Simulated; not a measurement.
# NaCl4, PBE: a self-consistent calculation at fixed positions

Program: an electronic-structure code (development build), plane waves with its own PAW datasets. The system is an isolated atom, molecule or cluster in a periodic box.

## Input

Lengths are in Å, energies in eV and positions fractional. Keys for the starting density, mixing and convergence are left out.

```yaml
crystal:
  lattice:
    - [14.559448, 0.0, 0.0]
    - [0.0, 11.175291, 0.0]
    - [0.0, 0.0, 14.41944]
  atoms:
    - { symbol: Na, position: [0.499024505, 0.503001843, 0.502301077] }
    - { symbol: Cl, position: [0.455033541, 0.579246042, 0.67390913] }
    - { symbol: Cl, position: [0.677044919, 0.479650203, 0.553912168] }
    - { symbol: Cl, position: [0.540951064, 0.420753958, 0.32609087] }
    - { symbol: Cl, position: [0.322955081, 0.521444057, 0.450731849] }
kpoints:
  mp_grid: { grid: [1, 1, 1], shift: [0.0, 0.0, 0.0] }
magnetization:
  spin_polarized: false
scf:
  occupations: { method: fermi_dirac }
  lower_state_search: "off"
hamiltonian:
  pseudopotentials: { kind: paw }
  xc: pbe
basis:
  ecutwfc: 420
```

## Result

- Free energy: -5803.6640 eV per cell, -1160.7328 eV per atom (its zero depends on the PAW datasets)
- Energy extrapolated to zero smearing: -5803.3162 eV per cell
- Valence electrons: 37
- k-points at the start of the run: 1
- Spin: not polarised

Electrons near each atom are the smooth valence density's integral over a sphere (radii in Å: Na 1.40, Cl 1.28). The spheres may overlap, only waves up to 11 Å⁻¹ are summed, and the values aren't ionic charges.

| Atom | Electrons |
|---|---|
| Na 1 | 8.24 |
| Cl 2 | 5.92 |
| Cl 3 | 5.92 |
| Cl 4 | 5.91 |
| Cl 5 | 5.92 |

Long-wave Fourier components of the smooth valence density, as its integral over the cell times exp(-iG·r), in electrons:

| h k l | d, Å | Re | Im |
|---|---|---|---|
| 1 0 0 | 14.559 | -27.8 | -0.22 |
| 0 0 1 | 14.419 | -27.8 | 0.32 |
| 0 1 0 | 11.175 | -33.5 | 0.20 |
| 1 0 1 | 10.245 | 19.2 | 0.02 |
| 1 0 -1 | 10.245 | 20.5 | 0.35 |
| 1 1 0 | 8.865 | 28.2 | 0.03 |
| 1 -1 0 | 8.865 | 21.8 | 0.34 |
| 0 1 1 | 8.833 | 20.8 | -0.51 |
| 0 1 -1 | 8.833 | 30.8 | 0.10 |
| 1 1 1 | 7.552 | -14.6 | 0.24 |
| 1 1 -1 | 7.552 | -26.4 | -0.23 |
| 1 -1 1 | 7.552 | -20.2 | -0.23 |
| 1 -1 -1 | 7.552 | -12.2 | -0.42 |
| 2 0 0 | 7.280 | 11.2 | 0.38 |

This state isn't known to be the ground state.
